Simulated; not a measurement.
# ThCo2, a composed functional: a self-consistent calculation at fixed positions

Program: an electronic-structure code (development build), plane waves with its own PAW datasets. The cell matches entry 2310523 of the Crystallography Open Database, at 0.996 times its volume per atom.

## Input

Lengths are in Å, energies in eV and positions fractional. Keys for the starting density, mixing and convergence are left out.

```yaml
crystal:
  lattice:
    - [-2.00467271, 2.00467271, 4.87312718]
    - [2.00467271, -2.00467271, 4.87312718]
    - [2.00467271, 2.00467271, -4.87312718]
  atoms:
    - { symbol: Th, position: [0.0, 0.0, 0.0] }
    - { symbol: Co, position: [0.75, 0.25, 0.5] }
    - { symbol: Co, position: [0.25, 0.75, 0.5] }
kpoints:
  mp_grid: { grid: [5, 5, 6], shift: [0.5, 0.5, 0.5] }
magnetization:
  spin_polarized: false
scf:
  occupations: { method: fermi_dirac }
  lower_state_search: "off"
hamiltonian:
  pseudopotentials: { kind: paw }
  xc: { exchange: { slater: 0.77, pbe: 0.23 }, correlation: lyp }
basis:
  ecutwfc: 420
```

## Result

- Free energy: -22962.1958 eV per cell, -7654.0653 eV per atom (its zero depends on the PAW datasets)
- Energy extrapolated to zero smearing: -22962.0477 eV per cell
- Valence electrons: 46
- k-points at the start of the run: 45
- Spin: not polarised

Electrons near each atom are the smooth valence density's integral over a sphere (radii in Å: Th 1.40, Co 1.39). The spheres may overlap, only waves up to 11 Å⁻¹ are summed, and the values aren't ionic charges.

| Atom | Electrons |
|---|---|
| Th 1 | 8.42 |
| Co 2 | 16.16 |
| Co 3 | 16.16 |

Long-wave Fourier components of the smooth valence density, as its integral over the cell times exp(-iG·r), in electrons:

| h k l | d, Å | Re | Im |
|---|---|---|---|
| 1 1 -1 | 4.873 | -22.7 | 0.00 |
| 0 1 0 | 3.708 | 5.40 | 0.00 |
| 0 1 -1 | 3.708 | 5.40 | 0.00 |
| 1 0 0 | 3.708 | 5.40 | 0.00 |
| 1 0 -1 | 3.708 | 5.40 | 0.00 |
| 0 0 1 | 2.835 | -20.9 | 0.00 |
| 1 -1 0 | 2.835 | -20.9 | 0.00 |
| 1 2 -2 | 2.524 | 2.51 | 0.00 |
| 1 2 -1 | 2.524 | 2.51 | 0.00 |
| 2 1 -2 | 2.524 | 2.51 | 0.00 |
| 2 1 -1 | 2.524 | 2.51 | 0.00 |
| 0 2 -1 | 2.450 | 24.6 | 0.00 |
| 1 1 0 | 2.450 | 24.6 | 0.00 |
| 1 1 -2 | 2.450 | 24.6 | 0.00 |

This state isn't known to be the ground state.
